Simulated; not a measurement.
# Ag2Ga2S4, PBE: a self-consistent calculation at fixed positions

Program: an electronic-structure code (development build), plane waves with its own PAW datasets. The cell is strained, with displaced atoms. It was generated, and needn't be a real material.

## Input

Lengths are in Å, energies in eV and positions fractional. Keys for the starting density, mixing and convergence are left out.

```yaml
crystal:
  lattice:
    - [0.216849, 5.843446, -0.010122]
    - [5.47191, 0.216849, -0.187712]
    - [3.012306, 3.039202, -5.340415]
  atoms:
    - { symbol: Ag, position: [0.01049, 0.999807, 0.002566] }
    - { symbol: Ag, position: [0.744002, 0.233413, 0.513566] }
    - { symbol: Ga, position: [0.499983, 0.504145, 0.000857] }
    - { symbol: Ga, position: [0.257368, 0.756532, 0.493495] }
    - { symbol: S, position: [0.377708, 0.410807, 0.759131] }
    - { symbol: S, position: [0.590159, 0.125151, 0.237987] }
    - { symbol: S, position: [0.888312, 0.825568, 0.736582] }
    - { symbol: S, position: [0.189969, 0.601358, 0.247956] }
kpoints:
  mp_grid: { grid: [4, 4, 4], shift: [0.0, 0.5, 0.5] }
magnetization:
  spin_polarized: false
scf:
  occupations: { method: gaussian, width: 0.0406 }
  lower_state_search: "off"
hamiltonian:
  pseudopotentials: { kind: paw }
  xc: pbe
basis:
  ecutwfc: 420
```

## Result

- Free energy: -26358.5983 eV per cell, -3294.8248 eV per atom (its zero depends on the PAW datasets)
- Energy extrapolated to zero smearing: -26358.5983 eV per cell
- Valence electrons: 88
- k-points at the start of the run: 32
- Spin: not polarised

Electrons near each atom are the smooth valence density's integral over a sphere (radii in Å: Ag 1.40, Ga 1.40, S 1.32). The spheres may overlap, only waves up to 11 Å⁻¹ are summed, and the values aren't ionic charges.

| Atom | Electrons |
|---|---|
| Ag 1 | 18.04 |
| Ag 2 | 18.07 |
| Ga 3 | 12.65 |
| Ga 4 | 12.43 |
| S 5 | 5.47 |
| S 6 | 5.54 |
| S 7 | 5.52 |
| S 8 | 5.54 |

Long-wave Fourier components of the smooth valence density, as the integral over the cell of the density times exp(-iG·r), in electrons:

| h k l | d, Å | Re | Im |
|---|---|---|---|
| 0 0 1 | 5.233 | 0.36 | 0.61 |
| 1 0 0 | 5.094 | 2.07 | 2.10 |
| 1 0 1 | 5.092 | 2.10 | -4.40 |
| 0 1 1 | 4.971 | 2.55 | 3.27 |
| 0 1 0 | 4.709 | 5.03 | -3.61 |
| 1 1 1 | 4.143 | 0.08 | -1.78 |
| 1 -1 0 | 3.838 | 0.28 | 0.80 |
| 1 1 2 | 3.330 | 46.5 | -13.8 |
| 1 1 0 | 3.172 | 44.8 | 11.2 |
| 1 -1 -1 | 3.166 | 43.0 | -11.2 |
| 0 1 2 | 3.031 | 4.21 | -5.11 |
| 1 -1 1 | 3.028 | 44.4 | 7.53 |
| 1 0 -1 | 2.994 | 6.51 | -5.89 |
| 1 0 2 | 2.993 | 7.37 | 3.39 |

This state isn't known to be the ground state.
